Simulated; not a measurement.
# TaAuN2, r2SCAN: a self-consistent calculation at fixed positions

Program: an electronic-structure code (development build), plane waves with its own PAW datasets. The cell is a known structure type with other elements put in, at an estimated volume. It was generated, and needn't be a real material.

## Input

Lengths are in Å, energies in eV and positions fractional. Keys for the starting density, mixing and convergence are left out.

```yaml
crystal:
  lattice:
    - [3.261891, 0.0, 0.0]
    - [-1.630945, 2.824885, 0.0]
    - [0.0, -1.883253, 6.046012]
  atoms:
    - { symbol: Ta, position: [0.5, 0.0, 0.5] }
    - { symbol: Au, position: [0.0, 0.0, 0.0] }
    - { symbol: "N", position: [0.119, 0.238, 0.357] }
    - { symbol: "N", position: [0.881, 0.762, 0.643] }
kpoints:
  mp_grid: { grid: [6, 7, 3], shift: [0.5, 0.0, 0.5] }
magnetization:
  spin_polarized: false
scf:
  occupations: { method: fermi_dirac }
  lower_state_search: "off"
hamiltonian:
  pseudopotentials: { kind: paw }
  xc: r2scan
basis:
  ecutwfc: 500
```

## Result

- Free energy: -23879.2487 eV per cell, -5969.8122 eV per atom (its zero depends on the PAW datasets)
- Energy extrapolated to zero smearing: -23879.2485 eV per cell
- Valence electrons: 42
- k-points at the start of the run: 63
- Spin: not polarised

Electrons near each atom are the smooth valence density's integral over a sphere (radii in Å: Ta 1.40, Au 1.40, N 1.02). The spheres may overlap, only waves up to 11 Å⁻¹ are summed, and the values aren't ionic charges.

| Atom | Electrons |
|---|---|
| Ta 1 | 11.63 |
| Au 2 | 17.80 |
| N 3 | 5.12 |
| N 4 | 5.12 |

Long-wave Fourier components of the smooth valence density, as its integral over the cell times exp(-iG·r), in electrons:

| h k l | d, Å | Re | Im |
|---|---|---|---|
| 0 0 1 | 6.046 | 0.41 | 0.00 |
| 0 0 2 | 3.023 | 17.0 | 0.00 |
| 0 1 -1 | 2.791 | 9.85 | 0.00 |
| 1 0 0 | 2.791 | 9.85 | 0.00 |
| 1 -1 0 | 2.791 | 9.85 | 0.00 |
| 0 1 0 | 2.697 | 16.6 | 0.00 |
| 1 0 -1 | 2.697 | 16.6 | 0.00 |
| 1 -1 1 | 2.697 | 16.6 | 0.00 |
| 0 1 -2 | 2.398 | 8.54 | 0.00 |
| 1 -1 -1 | 2.398 | 8.54 | 0.00 |
| 1 0 1 | 2.398 | 8.54 | 0.00 |
| 0 1 1 | 2.229 | -0.06 | 0.00 |
| 1 0 -2 | 2.229 | -0.06 | 0.00 |
| 1 -1 2 | 2.229 | -0.06 | 0.00 |

This state isn't known to be the ground state.
